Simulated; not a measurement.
# Ru2O9SrBa3, a composed functional: a self-consistent calculation at fixed positions

Program: an electronic-structure code (development build), plane waves with its own PAW datasets. The cell is a known structure type with other elements put in, then strained and with its atoms displaced. It was generated, and needn't be a real material.

## Input

Lengths are in Å, energies in eV and positions fractional. Keys for the starting density, mixing and convergence are left out.

```yaml
crystal:
  lattice:
    - [2.931232, 5.071895, 0.029855]
    - [-2.918945, 5.064801, 0.001152]
    - [0.036035, 0.022476, 7.311548]
  atoms:
    - { symbol: Ru, position: [0.334108, 0.334676, 0.162765] }
    - { symbol: Ru, position: [0.6684, 0.662426, 0.833288] }
    - { symbol: O, position: [0.161476, 0.670952, 0.33551] }
    - { symbol: O, position: [0.169991, 0.168694, 0.330892] }
    - { symbol: O, position: [0.66221, 0.16675, 0.332366] }
    - { symbol: O, position: [0.832871, 0.334588, 0.666132] }
    - { symbol: O, position: [0.329951, 0.834133, 0.672806] }
    - { symbol: O, position: [0.834893, 0.835816, 0.664595] }
    - { symbol: Sr, position: [0.002173, 0.989652, 0.495115] }
    - { symbol: Ba, position: [0.992342, 0.010693, 0.003661] }
    - { symbol: O, position: [0.504058, 0.497952, 0.997691] }
    - { symbol: O, position: [0.996554, 0.497756, 0.002958] }
    - { symbol: O, position: [0.500663, 0.01014, 0.999384] }
    - { symbol: Ba, position: [0.334246, 0.33175, 0.66536] }
    - { symbol: Ba, position: [0.674067, 0.661638, 0.332732] }
kpoints:
  mp_grid: { grid: [4, 4, 3], shift: [0.5, 0.0, 0.5] }
magnetization:
  spin_polarized: false
scf:
  occupations: { method: fermi_dirac, width: 0.0234 }
  lower_state_search: "off"
hamiltonian:
  pseudopotentials: { kind: paw }
  xc: { exchange: rpbe, correlation: pbe }
basis:
  ecutwfc: 420
```

## Result

- Free energy: -38325.6776 eV per cell, -2555.0452 eV per atom (its zero depends on the PAW datasets)
- Energy extrapolated to zero smearing: -38325.6689 eV per cell
- Valence electrons: 126
- k-points at the start of the run: 24
- Spin: not polarised

Electrons near each atom are the smooth valence density's integral over a sphere (radii in Å: Ru 1.40, O 0.95, Sr 1.40, Ba 1.40). The spheres may overlap, only waves up to 11 Å⁻¹ are summed, and the values aren't ionic charges.

| Atom | Electrons |
|---|---|
| Ru 1 | 15.17 |
| Ru 2 | 15.11 |
| O 3 | 5.67 |
| O 4 | 5.63 |
| O 5 | 5.63 |
| O 6 | 5.62 |
| O 7 | 5.62 |
| O 8 | 5.64 |
| Sr 9 | 9.17 |
| Ba 10 | 7.38 |
| O 11 | 5.62 |
| O 12 | 5.61 |
| O 13 | 5.61 |
| Ba 14 | 7.38 |
| Ba 15 | 7.38 |

Long-wave Fourier components of the smooth valence density, as its integral over the cell times exp(-iG·r), in electrons:

| h k l | d, Å | Re | Im |
|---|---|---|---|
| 0 0 1 | 7.311 | 6.08 | -0.28 |
| 1 0 0 | 5.072 | -5.14 | 0.64 |
| 1 1 0 | 5.068 | -5.43 | 0.68 |
| 0 1 0 | 5.061 | -5.90 | -0.71 |
| 1 0 1 | 4.190 | -29.6 | -0.26 |
| 1 1 1 | 4.177 | 5.78 | -0.29 |
| 0 1 -1 | 4.172 | 5.03 | -1.11 |
| 1 1 -1 | 4.153 | -29.5 | -0.94 |
| 0 1 1 | 4.151 | -29.5 | -1.79 |
| 1 0 -1 | 4.145 | 4.66 | 0.83 |
| 0 0 2 | 3.656 | -5.03 | -0.08 |
| 1 0 2 | 2.982 | -4.78 | 0.15 |
| 1 1 2 | 2.974 | 20.1 | 1.37 |
| 0 1 -2 | 2.971 | 20.1 | -0.72 |

This state isn't known to be the ground state.
